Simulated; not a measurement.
# RhSe2O8Pb2, LDA: a self-consistent calculation at fixed positions

Program: an electronic-structure code (development build), plane waves with its own PAW datasets. The cell is a known structure type with other elements put in, then strained and with its atoms displaced. It was generated, and needn't be a real material.

## Input

Lengths are in Å, energies in eV and positions fractional. Keys for the starting density, mixing and convergence are left out.

```yaml
crystal:
  lattice:
    - [5.09263, 0.006302, -0.001159]
    - [2.039086, 5.832185, -0.008245]
    - [0.499705, 1.97933, 7.089943]
  atoms:
    - { symbol: Rh, position: [0.509147, 0.002486, 0.496901] }
    - { symbol: Se, position: [0.121255, 0.682368, 0.716958] }
    - { symbol: Se, position: [0.863821, 0.315115, 0.27176] }
    - { symbol: O, position: [0.235836, 0.792191, 0.509597] }
    - { symbol: O, position: [0.721694, 0.204009, 0.509949] }
    - { symbol: O, position: [0.109361, 0.86978, 0.84849] }
    - { symbol: O, position: [0.911519, 0.129642, 0.155524] }
    - { symbol: O, position: [0.252067, 0.431546, 0.823047] }
    - { symbol: O, position: [0.681857, 0.600693, 0.181974] }
    - { symbol: O, position: [0.231166, 0.289696, 0.348318] }
    - { symbol: O, position: [0.797027, 0.689558, 0.651005] }
    - { symbol: Pb, position: [0.80036, 0.269675, 0.814038] }
    - { symbol: Pb, position: [0.19256, 0.739978, 0.195172] }
kpoints:
  mp_grid: { grid: [4, 3, 3], shift: [0.5, 0.5, 0.0] }
magnetization:
  spin_polarized: false
scf:
  occupations: { method: gaussian, width: 0.0982 }
  lower_state_search: "off"
hamiltonian:
  pseudopotentials: { kind: paw }
  xc: lda
basis:
  ecutwfc: 420
```

## Result

- Free energy: -44677.0998 eV per cell, -3436.7000 eV per atom (its zero depends on the PAW datasets)
- Energy extrapolated to zero smearing: -44677.0889 eV per cell
- Valence electrons: 125
- k-points at the start of the run: 18
- Spin: not polarised

Electrons near each atom are the smooth valence density's integral over a sphere (radii in Å: Rh 1.40, Se 1.40, O 0.95, Pb 1.40). The spheres may overlap, only waves up to 11 Å⁻¹ are summed, and the values aren't ionic charges.

| Atom | Electrons |
|---|---|
| Rh 1 | 16.51 |
| Se 2 | 18.67 |
| Se 3 | 17.31 |
| O 4 | 5.78 |
| O 5 | 5.65 |
| O 6 | 5.73 |
| O 7 | 5.92 |
| O 8 | 6.02 |
| O 9 | 5.72 |
| O 10 | 5.59 |
| O 11 | 5.69 |
| Pb 12 | 11.83 |
| Pb 13 | 11.89 |

Long-wave Fourier components of the smooth valence density, as its integral over the cell times exp(-iG·r), in electrons:

| h k l | d, Å | Re | Im |
|---|---|---|---|
| 0 0 1 | 7.093 | -18.4 | -0.34 |
| 0 1 0 | 5.617 | -0.84 | 0.49 |
| 0 1 1 | 5.120 | -28.0 | -2.31 |
| 1 0 0 | 4.804 | 19.2 | 0.55 |
| 1 1 0 | 4.433 | 20.8 | 2.03 |
| 1 1 1 | 4.123 | -6.05 | -5.59 |
| 1 0 -1 | 4.025 | 8.75 | -2.95 |
| 1 0 1 | 3.931 | 21.6 | 2.31 |
| 0 1 -1 | 3.922 | 1.45 | 1.10 |
| 0 0 2 | 3.546 | -25.5 | -1.24 |
| 1 1 -1 | 3.477 | 39.8 | -2.25 |
| 0 1 2 | 3.443 | 51.9 | -0.24 |
| 1 -1 0 | 3.175 | -40.6 | -1.57 |
| 1 -1 -1 | 3.099 | 7.08 | 5.14 |

This state isn't known to be the ground state.
